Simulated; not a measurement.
# WCu2S4, r2SCAN: a self-consistent calculation at fixed positions

Program: an electronic-structure code (development build), plane waves with its own PAW datasets. The cell is strained, with displaced atoms. It was generated, and needn't be a real material.

## Input

Lengths are in Å, energies in eV and positions fractional. Keys for the starting density, mixing and convergence are left out.

```yaml
crystal:
  lattice:
    - [-0.024921, 5.422135, 0.011812]
    - [5.24614, -0.024921, 0.069184]
    - [2.546634, 2.687684, -4.822981]
  atoms:
    - { symbol: W, position: [0.976076, 0.986153, 0.993451] }
    - { symbol: Cu, position: [0.973803, 0.455769, 0.007817] }
    - { symbol: Cu, position: [0.531073, 0.05585, 0.984547] }
    - { symbol: S, position: [0.359413, 0.356692, 0.767201] }
    - { symbol: S, position: [0.6437, 0.183905, 0.212352] }
    - { symbol: S, position: [0.865172, 0.852612, 0.762732] }
    - { symbol: S, position: [0.117071, 0.650878, 0.25667] }
kpoints:
  mp_grid: { grid: [4, 4, 4], shift: [0.5, 0.0, 0.5] }
magnetization:
  spin_polarized: true
scf:
  occupations: { method: fermi_dirac }
hamiltonian:
  pseudopotentials: { kind: paw }
  xc: r2scan
basis:
  ecutwfc: 500
```

## Result

- Free energy: -27284.2690 eV per cell, -3897.7527 eV per atom (its zero depends on the PAW datasets)
- Energy extrapolated to zero smearing: -27284.2686 eV per cell
- Valence electrons: 76
- k-points at the start of the run: 32
- Spin: collinear, with every site's spin moment under 0.01 μB

Electrons near each atom are the smooth valence density's integral over a sphere (radii in Å: W 1.40, Cu 1.40, S 1.32). The spheres may overlap, only waves up to 11 Å⁻¹ are summed, and the values aren't ionic charges.

| Atom | Electrons |
|---|---|
| W 1 | 13.09 |
| Cu 2 | 19.70 |
| Cu 3 | 19.30 |
| S 4 | 5.64 |
| S 5 | 6.23 |
| S 6 | 5.71 |
| S 7 | 5.42 |

Long-wave Fourier components of the smooth valence density, as the integral over the cell of the density times exp(-iG·r), in electrons:

| h k l | d, Å | Re | Im |
|---|---|---|---|
| 0 0 1 | 4.862 | 46.0 | 1.30 |
| 1 0 0 | 4.745 | 11.1 | 7.97 |
| 1 0 1 | 4.726 | 9.90 | 5.91 |
| 0 1 0 | 4.668 | 9.11 | -9.89 |
| 0 1 1 | 4.566 | 10.1 | -7.12 |
| 1 -1 0 | 3.788 | -22.2 | -2.04 |
| 1 1 1 | 3.752 | -20.3 | 1.09 |
| 1 -1 1 | 3.011 | -22.2 | 9.70 |
| 1 1 0 | 3.003 | -18.0 | 13.1 |
| 1 -1 -1 | 2.965 | -20.8 | -9.93 |
| 1 1 2 | 2.939 | -20.8 | -7.75 |
| 0 1 -1 | 2.790 | 6.52 | -11.4 |
| 1 0 -1 | 2.788 | 6.22 | 8.53 |
| 1 0 2 | 2.776 | 6.88 | 3.25 |

This state isn't known to be the ground state.
